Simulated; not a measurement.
# B2N3Ce3Co2, a composed functional: a self-consistent calculation at fixed positions

Program: an electronic-structure code (development build), plane waves with its own PAW datasets. The cell is a known structure type with other elements put in, then strained and with its atoms displaced. It was generated, and needn't be a real material.

## Input

Lengths are in Å, energies in eV and positions fractional. Keys for the starting density, mixing and convergence are left out.

```yaml
crystal:
  lattice:
    - [0.013881, 3.520899, 0.004946]
    - [3.474473, 0.013881, -0.002506]
    - [1.751271, 1.753385, -9.853068]
  atoms:
    - { symbol: B, position: [0.212136, 0.222088, 0.579567] }
    - { symbol: B, position: [0.867774, 0.788022, 0.394886] }
    - { symbol: "N", position: [0.159506, 0.137331, 0.772567] }
    - { symbol: "N", position: [0.84827, 0.898145, 0.234371] }
    - { symbol: Ce, position: [0.313245, 0.295714, 0.239657] }
    - { symbol: Ce, position: [0.582266, 0.578981, 0.744807] }
    - { symbol: "N", position: [0.490411, 0.495381, 0.005968] }
    - { symbol: Ce, position: [0.920899, 0.996813, 0.984465] }
    - { symbol: Co, position: [0.270844, 0.707635, 0.493126] }
    - { symbol: Co, position: [0.706947, 0.179155, 0.527206] }
kpoints:
  mp_grid: { grid: [5, 5, 2], shift: [0.0, 0.5, 0.0] }
magnetization:
  spin_polarized: false
scf:
  occupations: { method: fermi_dirac }
  lower_state_search: "off"
hamiltonian:
  pseudopotentials: { kind: paw }
  xc:
    exchange: { pbe: { weight: 1.0, kappa: 0.915, mu: 0.257 } }
    correlation: pbe
basis:
  ecutwfc: 420
```

## Result

- Free energy: -31614.6772 eV per cell, -3161.4677 eV per atom (its zero depends on the PAW datasets)
- Energy extrapolated to zero smearing: -31614.5164 eV per cell
- Valence electrons: 91
- k-points at the start of the run: 26
- Spin: not polarised

Electrons near each atom are the smooth valence density's integral over a sphere (radii in Å: B 1.15, N 1.02, Ce 1.40, Co 1.39). The spheres may overlap, only waves up to 11 Å⁻¹ are summed, and the values aren't ionic charges.

| Atom | Electrons |
|---|---|
| B 1 | 3.77 |
| B 2 | 3.37 |
| N 3 | 5.05 |
| N 4 | 5.05 |
| Ce 5 | 9.70 |
| Ce 6 | 9.73 |
| N 7 | 4.93 |
| Ce 8 | 9.76 |
| Co 9 | 17.83 |
| Co 10 | 17.77 |

Long-wave Fourier components of the smooth valence density, as its integral over the cell times exp(-iG·r), in electrons:

| h k l | d, Å | Re | Im |
|---|---|---|---|
| 0 0 1 | 9.854 | -20.2 | 2.60 |
| 0 0 2 | 4.927 | 18.8 | -3.47 |
| 1 0 0 | 3.468 | -5.63 | -0.89 |
| 1 0 1 | 3.464 | 2.38 | -0.41 |
| 0 1 1 | 3.422 | 1.18 | -3.69 |
| 0 1 0 | 3.421 | 3.69 | -2.60 |
| 0 0 3 | 3.285 | -18.5 | 6.15 |
| 1 0 -1 | 3.107 | 7.87 | 5.52 |
| 1 0 2 | 3.100 | 2.07 | 6.09 |
| 0 1 2 | 3.073 | -2.98 | 3.53 |
| 0 1 -1 | 3.070 | -2.55 | 0.48 |
| 1 0 -2 | 2.630 | -6.87 | -1.14 |
| 1 0 3 | 2.622 | -2.46 | 6.05 |
| 0 1 3 | 2.608 | 7.10 | 6.57 |

This state isn't known to be the ground state.
